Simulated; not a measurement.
# Sb4Ni2S8, r2SCAN: a self-consistent calculation at fixed positions

Program: an electronic-structure code (development build), plane waves with its own PAW datasets. The cell is a known structure type with other elements put in, at an estimated volume. It was generated, and needn't be a real material.

## Input

Lengths are in Å, energies in eV and positions fractional. Keys for the starting density, mixing and convergence are left out.

```yaml
crystal:
  lattice:
    - [0.0, 5.357674, 5.357674]
    - [5.357674, 0.0, 5.357674]
    - [5.357674, 5.357674, 0.0]
  atoms:
    - { symbol: Sb, position: [0.625, 0.625, 0.625] }
    - { symbol: Sb, position: [0.125, 0.625, 0.625] }
    - { symbol: Sb, position: [0.625, 0.625, 0.125] }
    - { symbol: Sb, position: [0.625, 0.125, 0.625] }
    - { symbol: Ni, position: [0.0, 0.0, 0.0] }
    - { symbol: Ni, position: [0.25, 0.25, 0.25] }
    - { symbol: S, position: [0.384, 0.384, 0.384] }
    - { symbol: S, position: [0.402, 0.866, 0.866] }
    - { symbol: S, position: [0.384, 0.384, 0.848] }
    - { symbol: S, position: [0.866, 0.402, 0.866] }
    - { symbol: S, position: [0.848, 0.384, 0.384] }
    - { symbol: S, position: [0.866, 0.866, 0.866] }
    - { symbol: S, position: [0.384, 0.848, 0.384] }
    - { symbol: S, position: [0.866, 0.866, 0.402] }
kpoints:
  mp_grid: { grid: [3, 3, 3], shift: [0.0, 0.0, 0.0] }
magnetization:
  spin_polarized: false
scf:
  occupations: { method: fermi_dirac, width: 0.0196 }
  lower_state_search: "off"
hamiltonian:
  pseudopotentials: { kind: paw }
  xc: r2scan
basis:
  ecutwfc: 500
```

## Result

- Free energy: -44932.8615 eV per cell, -3209.4901 eV per atom (its zero depends on the PAW datasets)
- Energy extrapolated to zero smearing: -44932.8436 eV per cell
- Valence electrons: 144
- k-points at the start of the run: 4
- Spin: not polarised

Electrons near each atom are the smooth valence density's integral over a sphere (radii in Å: Sb 1.40, Ni 1.38, S 1.32). The spheres may overlap, only waves up to 11 Å⁻¹ are summed, and the values aren't ionic charges.

| Atom | Electrons |
|---|---|
| Sb 1 | 13.09 |
| Sb 2 | 13.09 |
| Sb 3 | 13.09 |
| Sb 4 | 13.09 |
| Ni 5 | 17.18 |
| Ni 6 | 17.18 |
| S 7 | 5.40 |
| S 8 | 5.40 |
| S 9 | 5.40 |
| S 10 | 5.40 |
| S 11 | 5.40 |
| S 12 | 5.40 |
| S 13 | 5.40 |
| S 14 | 5.40 |

Long-wave Fourier components of the smooth valence density, as its integral over the cell times exp(-iG·r), in electrons:

| h k l | d, Å | Re | Im |
|---|---|---|---|
| 0 0 1 | 6.186 | -3.72 | 3.72 |
| 0 1 0 | 6.186 | -3.72 | 3.72 |
| 1 0 0 | 6.186 | -3.72 | 3.72 |
| 1 1 1 | 6.186 | -3.72 | -3.72 |
| 0 1 -1 | 3.788 | 30.2 | 0.00 |
| 1 0 -1 | 3.788 | 30.2 | 0.00 |
| 1 1 2 | 3.788 | 30.2 | 0.00 |
| 1 2 1 | 3.788 | 30.2 | 0.00 |
| 1 -1 0 | 3.788 | 30.2 | 0.00 |
| 2 1 1 | 3.788 | 30.2 | 0.00 |
| 0 1 2 | 3.231 | 26.7 | 26.7 |
| 0 2 1 | 3.231 | 26.7 | 26.7 |
| 1 0 2 | 3.231 | 26.7 | 26.7 |
| 1 1 -1 | 3.231 | 26.7 | -26.7 |

This state isn't known to be the ground state.
